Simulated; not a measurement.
# CSH4, a composed functional: a self-consistent calculation at fixed positions

Program: an electronic-structure code (development build), plane waves with its own PAW datasets. The system is an isolated atom, molecule or cluster in a periodic box.

## Input

Lengths are in Å, energies in eV and positions fractional. Keys for the starting density, mixing and convergence are left out.

```yaml
crystal:
  lattice:
    - [10.201524, 0.0, 0.0]
    - [0.0, 9.735818, 0.0]
    - [0.0, 0.0, 10.131088]
  atoms:
    - { symbol: C, position: [0.447475397, 0.503119242, 0.546916315] }
    - { symbol: S, position: [0.476162203, 0.406454782, 0.390596746] }
    - { symbol: H, position: [0.387899864, 0.447141406, 0.609403254] }
    - { symbol: H, position: [0.394309369, 0.593545218, 0.517321334] }
    - { symbol: H, position: [0.539711276, 0.528966642, 0.587059166] }
    - { symbol: H, position: [0.612100136, 0.415023648, 0.398567303] }
kpoints:
  mp_grid: { grid: [1, 1, 1], shift: [0.0, 0.0, 0.0] }
magnetization:
  spin_polarized: false
scf:
  occupations: { method: gaussian, width: 0.0314 }
  lower_state_search: "off"
hamiltonian:
  pseudopotentials: { kind: paw }
  xc: { exchange: r2scan, correlation: pbe }
basis:
  ecutwfc: 500
```

## Result

- Free energy: -1222.3772 eV per cell, -203.7295 eV per atom (its zero depends on the PAW datasets)
- Energy extrapolated to zero smearing: -1222.3772 eV per cell
- Valence electrons: 14
- k-points at the start of the run: 1
- Spin: not polarised

Electrons near each atom are the smooth valence density's integral over a sphere (radii in Å: C 1.06, S 1.32, H 0.66). The spheres may overlap, only waves up to 11 Å⁻¹ are summed, and the values aren't ionic charges.

| Atom | Electrons |
|---|---|
| C 1 | 4.58 |
| S 2 | 5.57 |
| H 3 | 0.96 |
| H 4 | 0.90 |
| H 5 | 0.92 |
| H 6 | 0.72 |

Long-wave Fourier components of the smooth valence density, as its integral over the cell times exp(-iG·r), in electrons:

| h k l | d, Å | Re | Im |
|---|---|---|---|
| 1 0 0 | 10.201 | -12.4 | -2.48 |
| 0 0 1 | 10.131 | -11.2 | -1.91 |
| 0 1 0 | 9.736 | -11.8 | -3.15 |
| 1 0 1 | 7.189 | 10.3 | 3.90 |
| 1 0 -1 | 7.189 | 9.42 | 0.31 |
| 1 1 0 | 7.043 | 10.4 | 5.00 |
| 1 -1 0 | 7.043 | 10.5 | -0.69 |
| 0 1 1 | 7.020 | 7.45 | 3.28 |
| 0 1 -1 | 7.020 | 11.6 | 1.05 |
| 1 1 1 | 5.783 | -7.04 | -4.84 |
| 1 1 -1 | 5.783 | -9.84 | -2.78 |
| 1 -1 1 | 5.783 | -10.7 | -0.97 |
| 1 -1 -1 | 5.783 | -5.99 | 1.22 |
| 2 0 0 | 5.101 | 8.37 | 3.89 |

This state isn't known to be the ground state.
